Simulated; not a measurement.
# Y2As4Pd2, PBE: a self-consistent calculation at fixed positions

Program: an electronic-structure code (development build), plane waves with its own PAW datasets. The cell is a known structure type with other elements put in, then strained and with its atoms displaced. It was generated, and needn't be a real material.

## Input

Lengths are in Å, energies in eV and positions fractional. Keys for the starting density, mixing and convergence are left out.

```yaml
crystal:
  lattice:
    - [4.040943, -9.4e-05, 0.000136]
    - [-9.4e-05, 4.042391, -0.000249]
    - [0.000345, -0.000633, 10.272916]
  atoms:
    - { symbol: "Y", position: [0.255587, 0.259048, 0.22201] }
    - { symbol: "Y", position: [0.74842, 0.734297, 0.763306] }
    - { symbol: As, position: [0.733532, 0.22576, 0.00427] }
    - { symbol: As, position: [0.233385, 0.717095, 0.007843] }
    - { symbol: As, position: [0.755839, 0.753941, 0.340032] }
    - { symbol: As, position: [0.276737, 0.284547, 0.676072] }
    - { symbol: Pd, position: [0.725364, 0.241327, 0.50318] }
    - { symbol: Pd, position: [0.238734, 0.729627, 0.496601] }
kpoints:
  mp_grid: { grid: [5, 5, 2], shift: [0.5, 0.5, 0.0] }
magnetization:
  spin_polarized: false
scf:
  occupations: { method: fermi_dirac }
  lower_state_search: "off"
hamiltonian:
  pseudopotentials: { kind: paw }
  xc: pbe
basis:
  ecutwfc: 420
```

## Result

- Free energy: -41074.1896 eV per cell, -5134.2737 eV per atom (its zero depends on the PAW datasets)
- Energy extrapolated to zero smearing: -41074.0801 eV per cell
- Valence electrons: 118
- k-points at the start of the run: 26
- Spin: not polarised

Electrons near each atom are the smooth valence density's integral over a sphere (radii in Å: Y 1.40, As 1.40, Pd 1.40). The spheres may overlap, only waves up to 11 Å⁻¹ are summed, and the values aren't ionic charges.

| Atom | Electrons |
|---|---|
| Y 1 | 8.84 |
| Y 2 | 8.84 |
| As 3 | 13.92 |
| As 4 | 13.93 |
| As 5 | 14.13 |
| As 6 | 14.15 |
| Pd 7 | 17.33 |
| Pd 8 | 17.34 |

Long-wave Fourier components of the smooth valence density, as its integral over the cell times exp(-iG·r), in electrons:

| h k l | d, Å | Re | Im |
|---|---|---|---|
| 0 0 1 | 10.273 | -17.3 | -0.27 |
| 0 0 2 | 5.136 | 27.5 | -2.05 |
| 0 1 0 | 4.042 | -5.03 | 0.00 |
| 1 0 0 | 4.041 | -3.04 | -0.01 |
| 0 1 -1 | 3.762 | -6.34 | 0.85 |
| 0 1 1 | 3.761 | 8.76 | -4.35 |
| 1 0 1 | 3.761 | 7.72 | -3.53 |
| 1 0 -1 | 3.760 | -4.27 | 0.46 |
| 0 0 3 | 3.424 | 12.9 | -6.50 |
| 0 1 -2 | 3.177 | 21.6 | -0.92 |
| 0 1 2 | 3.176 | -20.2 | 3.28 |
| 1 0 2 | 3.176 | -19.8 | 3.23 |
| 1 0 -2 | 3.176 | 20.0 | -0.51 |
| 1 -1 0 | 2.858 | -12.5 | 1.02 |

This state isn't known to be the ground state.
